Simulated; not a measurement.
# Eu4N4, r2SCAN: a self-consistent calculation at fixed positions

Program: an electronic-structure code (development build), plane waves with its own PAW datasets. The cell is strained, with displaced atoms. It was generated, and needn't be a real material.

## Input

Lengths are in Å, energies in eV and positions fractional. Keys for the starting density, mixing and convergence are left out.

```yaml
crystal:
  lattice:
    - [-2.447131, 2.520227, 5.112075]
    - [2.528682, -2.540108, 5.162791]
    - [2.547663, 2.589924, 0.015417]
  atoms:
    - { symbol: Eu, position: [0.981353, 0.993257, 0.009062] }
    - { symbol: Eu, position: [0.013919, 0.469797, 0.513481] }
    - { symbol: Eu, position: [0.511678, 0.998593, 0.491573] }
    - { symbol: Eu, position: [0.50565, 0.492468, 0.943112] }
    - { symbol: "N", position: [0.265559, 0.241372, 0.985152] }
    - { symbol: "N", position: [0.242863, 0.764281, 0.492878] }
    - { symbol: "N", position: [0.766706, 0.251997, 0.442798] }
    - { symbol: "N", position: [0.751764, 0.776729, 0.040833] }
kpoints:
  mp_grid: { grid: [3, 3, 5], shift: [0.5, 0.5, 0.0] }
magnetization:
  spin_polarized: false
scf:
  occupations: { method: fermi_dirac }
hamiltonian:
  pseudopotentials: { kind: paw }
  xc: r2scan
basis:
  ecutwfc: 500
```

## Result

- Free energy: -36642.6548 eV per cell, -4580.3319 eV per atom (its zero depends on the PAW datasets)
- Energy extrapolated to zero smearing: -36642.6241 eV per cell
- Valence electrons: 88
- k-points at the start of the run: 23
- Spin: not polarised

Electrons near each atom are the smooth valence density's integral over a sphere (radii in Å: Eu 1.40, N 1.02). The spheres may overlap, only waves up to 11 Å⁻¹ are summed, and the values aren't ionic charges.

| Atom | Electrons |
|---|---|
| Eu 1 | 14.84 |
| Eu 2 | 14.72 |
| Eu 3 | 14.79 |
| Eu 4 | 14.70 |
| N 5 | 4.78 |
| N 6 | 4.72 |
| N 7 | 4.83 |
| N 8 | 4.80 |

Long-wave Fourier components of the smooth valence density, as its integral over the cell times exp(-iG·r), in electrons:

| h k l | d, Å | Re | Im |
|---|---|---|---|
| 0 1 0 | 5.878 | 1.72 | -2.66 |
| 1 0 0 | 5.800 | 0.21 | 1.92 |
| 1 1 0 | 5.137 | -0.02 | 2.08 |
| 0 0 1 | 3.632 | -0.54 | 1.33 |
| 1 -1 0 | 3.548 | 0.34 | 3.68 |
| 1 0 1 | 3.104 | 2.24 | -1.08 |
| 0 1 -1 | 3.102 | 0.45 | 6.90 |
| 1 2 0 | 3.102 | -1.89 | 4.99 |
| 0 1 1 | 3.078 | 1.41 | -4.06 |
| 2 1 0 | 3.067 | 0.19 | 1.38 |
| 1 0 -1 | 3.053 | -2.71 | 4.54 |
| 1 1 1 | 2.978 | 23.8 | 4.96 |
| 1 1 -1 | 2.954 | 23.3 | 1.62 |
| 0 2 0 | 2.939 | 23.3 | 6.85 |

This state isn't known to be the ground state.
